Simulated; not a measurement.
# AgO2Cu, r2SCAN: a self-consistent calculation at fixed positions

Program: an electronic-structure code (development build), plane waves with its own PAW datasets. The cell is disordered. It was generated, and needn't be a real material.

## Input

Lengths are in Å, energies in eV and positions fractional. Keys for the starting density, mixing and convergence are left out.

```yaml
crystal:
  lattice:
    - [3.688499, -0.11249, -0.041032]
    - [-1.049598, 3.991422, -0.397057]
    - [0.661483, -0.134062, 3.486342]
  atoms:
    - { symbol: Ag, position: [0.884179, 0.65048, 0.546717] }
    - { symbol: O, position: [0.384036, 0.82162, 0.941173] }
    - { symbol: O, position: [0.506708, 0.152956, 0.310828] }
    - { symbol: Cu, position: [0.199048, 0.273745, 0.894229] }
kpoints:
  mp_grid: { grid: [5, 5, 5], shift: [0.5, 0.0, 0.5] }
magnetization:
  spin_polarized: false
scf:
  occupations: { method: fermi_dirac }
  lower_state_search: "off"
hamiltonian:
  pseudopotentials: { kind: paw }
  xc: r2scan
basis:
  ecutwfc: 500
```

## Result

- Free energy: -15365.7722 eV per cell, -3841.4430 eV per atom (its zero depends on the PAW datasets)
- Energy extrapolated to zero smearing: -15365.7372 eV per cell
- Valence electrons: 50
- k-points at the start of the run: 63
- Spin: not polarised

Electrons near each atom are the smooth valence density's integral over a sphere (radii in Å: Ag 1.40, O 0.95, Cu 1.40). The spheres may overlap, only waves up to 11 Å⁻¹ are summed, and the values aren't ionic charges.

| Atom | Electrons |
|---|---|
| Ag 1 | 17.96 |
| O 2 | 5.48 |
| O 3 | 5.46 |
| Cu 4 | 18.32 |

Long-wave Fourier components of the smooth valence density, as the integral over the cell of the density times exp(-iG·r), in electrons:

| h k l | d, Å | Re | Im |
|---|---|---|---|
| 0 1 0 | 3.942 | -5.99 | -3.50 |
| 1 0 0 | 3.510 | 6.93 | -8.35 |
| 0 0 1 | 3.463 | 1.48 | 10.8 |
| 1 -1 0 | 3.040 | 7.57 | -7.86 |
| 0 1 -1 | 2.796 | 4.54 | -10.6 |
| 1 0 1 | 2.649 | 0.88 | -12.3 |
| 1 -1 1 | 2.584 | 2.04 | 26.7 |
| 0 1 1 | 2.443 | 6.42 | -18.5 |
| 1 1 0 | 2.339 | -23.5 | -0.35 |
| 1 0 -1 | 2.315 | -11.6 | -25.0 |
| 1 -1 -1 | 2.070 | 8.91 | 7.23 |
| 0 2 0 | 1.971 | -16.3 | -4.97 |
| 1 -2 0 | 1.946 | -12.8 | 13.4 |
| 1 1 1 | 1.946 | 4.32 | -14.1 |

This state isn't known to be the ground state.
